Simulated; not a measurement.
# AlH3, BLYP: a self-consistent calculation at fixed positions

Program: an electronic-structure code (development build), plane waves with its own PAW datasets. The system is an isolated atom, molecule or cluster in a periodic box.

## Input

Lengths are in Å, energies in eV and positions fractional. Keys for the starting density, mixing and convergence are left out.

```yaml
crystal:
  lattice:
    - [12.403775, 0.0, 0.0]
    - [0.0, 13.518456, 0.0]
    - [0.0, 0.0, 13.543194]
  atoms:
    - { symbol: Al, position: [0.497614963, 0.524286044, 0.506464022] }
    - { symbol: H, position: [0.451179423, 0.57482324, 0.41322069] }
    - { symbol: H, position: [0.548820577, 0.586023143, 0.58677931] }
    - { symbol: H, position: [0.497681944, 0.413976857, 0.511636472] }
kpoints:
  mp_grid: { grid: [1, 1, 1], shift: [0.0, 0.0, 0.0] }
magnetization:
  spin_polarized: false
scf:
  occupations: { method: fermi_dirac }
  lower_state_search: "off"
hamiltonian:
  pseudopotentials: { kind: paw }
  xc: blyp
basis:
  ecutwfc: 420
```

## Result

- Free energy: -587.6403 eV per cell, -146.9101 eV per atom (its zero depends on the PAW datasets)
- Energy extrapolated to zero smearing: -587.6403 eV per cell
- Valence electrons: 6
- k-points at the start of the run: 1
- Spin: not polarised

Electrons near each atom are the smooth valence density's integral over a sphere (radii in Å: Al 1.40, H 0.66). The spheres may overlap, only waves up to 11 Å⁻¹ are summed, and the values aren't ionic charges.

| Atom | Electrons |
|---|---|
| Al 1 | 2.49 |
| H 2 | 0.71 |
| H 3 | 0.72 |
| H 4 | 0.73 |

Long-wave Fourier components of the smooth valence density, as its integral over the cell times exp(-iG·r), in electrons:

| h k l | d, Å | Re | Im |
|---|---|---|---|
| 0 0 1 | 13.543 | -5.39 | 0.17 |
| 0 1 0 | 13.518 | -5.23 | 0.87 |
| 1 0 0 | 12.404 | -5.62 | -0.05 |
| 0 1 1 | 9.568 | 4.70 | -0.80 |
| 0 1 -1 | 9.568 | 4.70 | -0.54 |
| 1 0 1 | 9.147 | 4.64 | -0.12 |
| 1 0 -1 | 9.147 | 5.45 | 0.21 |
| 1 1 0 | 9.139 | 4.87 | -0.72 |
| 1 -1 0 | 9.139 | 4.93 | 0.83 |
| 1 1 1 | 7.576 | -4.03 | 0.48 |
| 1 1 -1 | 7.576 | -4.73 | 0.60 |
| 1 -1 1 | 7.576 | -4.08 | -0.34 |
| 1 -1 -1 | 7.576 | -4.78 | -0.94 |
| 0 0 2 | 6.772 | 3.83 | -0.29 |

This state isn't known to be the ground state.
